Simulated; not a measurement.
# O3Sr2Fe, a composed functional: a self-consistent calculation at fixed positions

Program: an electronic-structure code (development build), plane waves with its own PAW datasets. The cell is a known structure type with other elements put in, at an estimated volume. It was generated, and needn't be a real material.

## Input

Lengths are in Å, energies in eV and positions fractional. Keys for the starting density, mixing and convergence are left out.

```yaml
crystal:
  lattice:
    - [0.0, 0.0, 3.452489]
    - [0.0, -3.859215, 0.0]
    - [6.266112, 1.929607, -1.726245]
  atoms:
    - { symbol: O, position: [0.0, 0.0, 0.0] }
    - { symbol: Sr, position: [0.3521, 0.8521, 0.7042] }
    - { symbol: Sr, position: [0.6479, 0.1479, 0.2958] }
    - { symbol: Fe, position: [0.0, 0.5, 0.0], spin: 4.0 }
    - { symbol: O, position: [0.1547, 0.6547, 0.3094] }
    - { symbol: O, position: [0.8453, 0.3453, 0.6906] }
kpoints:
  mp_grid: { grid: [5, 5, 3], shift: [0, 0, 0] }
magnetization:
  spin_polarized: true
scf:
  occupations: { method: gaussian, width: 0.11 }
hamiltonian:
  pseudopotentials: { kind: paw }
  xc:
    exchange: pbe
    correlation: pbe
    exx: [{ coeff: 0.334, omega: 0.932 }, { coeff: 0.06 }]
basis:
  ecutwfc: 420
```

## Result

- Free energy: -13280.5952 eV per cell, -2213.4325 eV per atom (its zero depends on the PAW datasets)
- Energy extrapolated to zero smearing: -13280.5952 eV per cell
- Valence electrons: 54
- k-points at the start of the run: 38
- Spin: collinear
- Total spin moment of the cell: about 4.0 μB

Electrons near each atom are the smooth valence density's integral over a sphere (radii in Å: O 0.95, Sr 1.40, Fe 1.40). The spheres may overlap, only waves up to 11 Å⁻¹ are summed, and the values aren't ionic charges. The spin moments are the program's own, from other spheres that don't overlap.

| Atom | Electrons | Spin moment, μB |
|---|---|---|
| O 1 | 5.81 | 0.16 |
| Sr 2 | 8.19 | 0.00 |
| Sr 3 | 8.19 | 0.00 |
| Fe 4 | 16.12 | 3.39 |
| O 5 | 5.73 | 0.10 |
| O 6 | 5.73 | 0.10 |

Long-wave Fourier components of the smooth valence density, as its integral over the cell times exp(-iG·r), in electrons:

| h k l | d, Å | Re | Im |
|---|---|---|---|
| 0 0 1 | 6.266 | 11.5 | 0.00 |
| 0 1 0 | 3.688 | -6.22 | 0.00 |
| 0 1 -1 | 3.688 | -6.22 | 0.00 |
| 1 0 0 | 3.329 | 15.9 | 0.00 |
| 1 0 -1 | 3.329 | 15.9 | 0.00 |
| 0 0 2 | 3.133 | 1.01 | 0.00 |
| 0 1 1 | 2.835 | -6.11 | 0.00 |
| 0 1 -2 | 2.835 | -6.11 | 0.00 |
| 1 0 1 | 2.661 | 14.0 | 0.00 |
| 1 0 -2 | 2.661 | 14.0 | 0.00 |
| 1 1 -1 | 2.573 | -22.0 | 0.00 |
| 1 -1 0 | 2.573 | -22.0 | 0.00 |
| 1 1 -2 | 2.380 | -1.20 | 0.00 |
| 1 1 0 | 2.380 | -1.20 | 0.00 |

This state isn't known to be the ground state.
